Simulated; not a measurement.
# ClO4Bi2, a composed functional: a self-consistent calculation at fixed positions

Program: an electronic-structure code (development build), plane waves with its own PAW datasets. The cell is a crystal's, with a point defect. It was generated, and needn't be a real material.

## Input

Lengths are in Å, energies in eV and positions fractional. Keys for the starting density, mixing and convergence are left out.

```yaml
crystal:
  lattice:
    - [3.739044, 0.002906, 0.000391]
    - [0.002906, 3.730587, -0.001897]
    - [0.000902, -0.00438, 8.623036]
  atoms:
    - { symbol: Cl, position: [0.003777, 0.993957, 0.505141] }
    - { symbol: O, position: [0.499996, 0.995483, 0.845955] }
    - { symbol: O, position: [0.002625, 0.50698, 0.848542] }
    - { symbol: O, position: [0.50263, 0.015312, 0.156015] }
    - { symbol: O, position: [0.015429, 0.491906, 0.154306] }
    - { symbol: Bi, position: [0.502518, 0.506097, 0.725901] }
    - { symbol: Bi, position: [0.483873, 0.506567, 0.280563] }
kpoints:
  mp_grid: { grid: [5, 5, 2], shift: [0.5, 0.0, 0.5] }
magnetization:
  spin_polarized: false
scf:
  occupations: { method: fermi_dirac }
  lower_state_search: "off"
hamiltonian:
  pseudopotentials: { kind: paw }
  xc: { exchange: r2scan, correlation: pbesol }
basis:
  ecutwfc: 500
```

## Result

- Free energy: -28209.6186 eV per cell, -4029.9455 eV per atom (its zero depends on the PAW datasets)
- Energy extrapolated to zero smearing: -28209.5216 eV per cell
- Valence electrons: 61
- k-points at the start of the run: 25
- Spin: not polarised

Electrons near each atom are the smooth valence density's integral over a sphere (radii in Å: Cl 1.28, O 0.95, Bi 1.40). The spheres may overlap, only waves up to 11 Å⁻¹ are summed, and the values aren't ionic charges.

| Atom | Electrons |
|---|---|
| Cl 1 | 6.24 |
| O 2 | 5.54 |
| O 3 | 5.53 |
| O 4 | 5.52 |
| O 5 | 5.52 |
| Bi 6 | 12.84 |
| Bi 7 | 12.83 |

Long-wave Fourier components of the smooth valence density, as its integral over the cell times exp(-iG·r), in electrons:

| h k l | d, Å | Re | Im |
|---|---|---|---|
| 0 0 1 | 8.623 | 2.26 | 0.20 |
| 0 0 2 | 4.311 | -21.9 | 0.59 |
| 1 0 0 | 3.739 | -14.2 | -1.38 |
| 0 1 0 | 3.731 | -14.2 | 0.55 |
| 1 0 1 | 3.431 | -2.09 | 0.02 |
| 1 0 -1 | 3.430 | 0.40 | -0.06 |
| 0 1 -1 | 3.425 | -0.20 | -0.59 |
| 0 1 1 | 3.423 | -1.87 | -0.36 |
| 0 0 3 | 2.874 | -12.4 | 0.23 |
| 1 0 2 | 2.825 | 17.2 | -0.09 |
| 1 0 -2 | 2.825 | 17.2 | 1.36 |
| 0 1 -2 | 2.822 | 17.7 | 0.47 |
| 0 1 2 | 2.820 | 15.9 | -1.04 |
| 1 1 0 | 2.643 | 0.35 | 0.84 |

This state isn't known to be the ground state.
